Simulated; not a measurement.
# FeSnCu2S4, r2SCAN: a self-consistent calculation at fixed positions

Program: an electronic-structure code (development build), plane waves with its own PAW datasets. The cell is strained, with displaced atoms. It was generated, and needn't be a real material.

## Input

Lengths are in Å, energies in eV and positions fractional. Keys for the starting density, mixing and convergence are left out.

```yaml
crystal:
  lattice:
    - [-0.003152, 5.355955, -0.003275]
    - [5.360295, -0.003152, 0.00612]
    - [2.672561, 2.679618, -5.255751]
  atoms:
    - { symbol: Fe, position: [0.00059, 0.978131, 0.020273] }
    - { symbol: Sn, position: [0.524033, 0.526158, 0.989727] }
    - { symbol: Cu, position: [0.260851, 0.755299, 0.482666] }
    - { symbol: Cu, position: [0.733057, 0.267033, 0.481274] }
    - { symbol: S, position: [0.384738, 0.361382, 0.747955] }
    - { symbol: S, position: [0.637596, 0.108818, 0.261014] }
    - { symbol: S, position: [0.896829, 0.87399, 0.717606] }
    - { symbol: S, position: [0.117405, 0.610075, 0.278137] }
kpoints:
  mp_grid: { grid: [4, 4, 4], shift: [0.0, 0.0, 0.5] }
magnetization:
  spin_polarized: false
scf:
  occupations: { method: fermi_dirac, width: 0.0254 }
  lower_state_search: "off"
hamiltonian:
  pseudopotentials: { kind: paw }
  xc: r2scan
basis:
  ecutwfc: 500
```

## Result

- Free energy: -27411.1271 eV per cell, -3426.3909 eV per atom (its zero depends on the PAW datasets)
- Energy extrapolated to zero smearing: -27411.1216 eV per cell
- Valence electrons: 92
- k-points at the start of the run: 32
- Spin: not polarised

Electrons near each atom are the smooth valence density's integral over a sphere (radii in Å: Fe 1.40, Sn 1.40, Cu 1.40, S 1.32). The spheres may overlap, only waves up to 11 Å⁻¹ are summed, and the values aren't ionic charges.

| Atom | Electrons |
|---|---|
| Fe 1 | 15.59 |
| Sn 2 | 12.52 |
| Cu 3 | 18.97 |
| Cu 4 | 18.98 |
| S 5 | 5.49 |
| S 6 | 5.60 |
| S 7 | 5.59 |
| S 8 | 5.61 |

Long-wave Fourier components of the smooth valence density, as the integral over the cell of the density times exp(-iG·r), in electrons:

| h k l | d, Å | Re | Im |
|---|---|---|---|
| 0 0 1 | 5.257 | -11.1 | -4.97 |
| 0 1 0 | 4.780 | 2.04 | 3.48 |
| 1 0 1 | 4.775 | 5.65 | -0.91 |
| 0 1 1 | 4.771 | 4.17 | 0.43 |
| 1 0 0 | 4.770 | 0.77 | 1.63 |
| 1 -1 0 | 3.791 | -9.30 | -4.70 |
| 1 1 1 | 3.787 | -9.77 | -5.04 |
| 1 -1 1 | 3.079 | 49.5 | 14.3 |
| 1 1 0 | 3.074 | 48.5 | 8.43 |
| 1 1 2 | 3.071 | 48.5 | -8.58 |
| 1 -1 -1 | 3.071 | 47.7 | -12.0 |
| 0 1 -1 | 2.937 | 4.11 | 3.96 |
| 1 0 2 | 2.934 | 1.00 | -3.79 |
| 1 0 -1 | 2.931 | 4.95 | 2.87 |

This state isn't known to be the ground state. Spin polarisation was switched off, and a magnetic state may lie much lower.
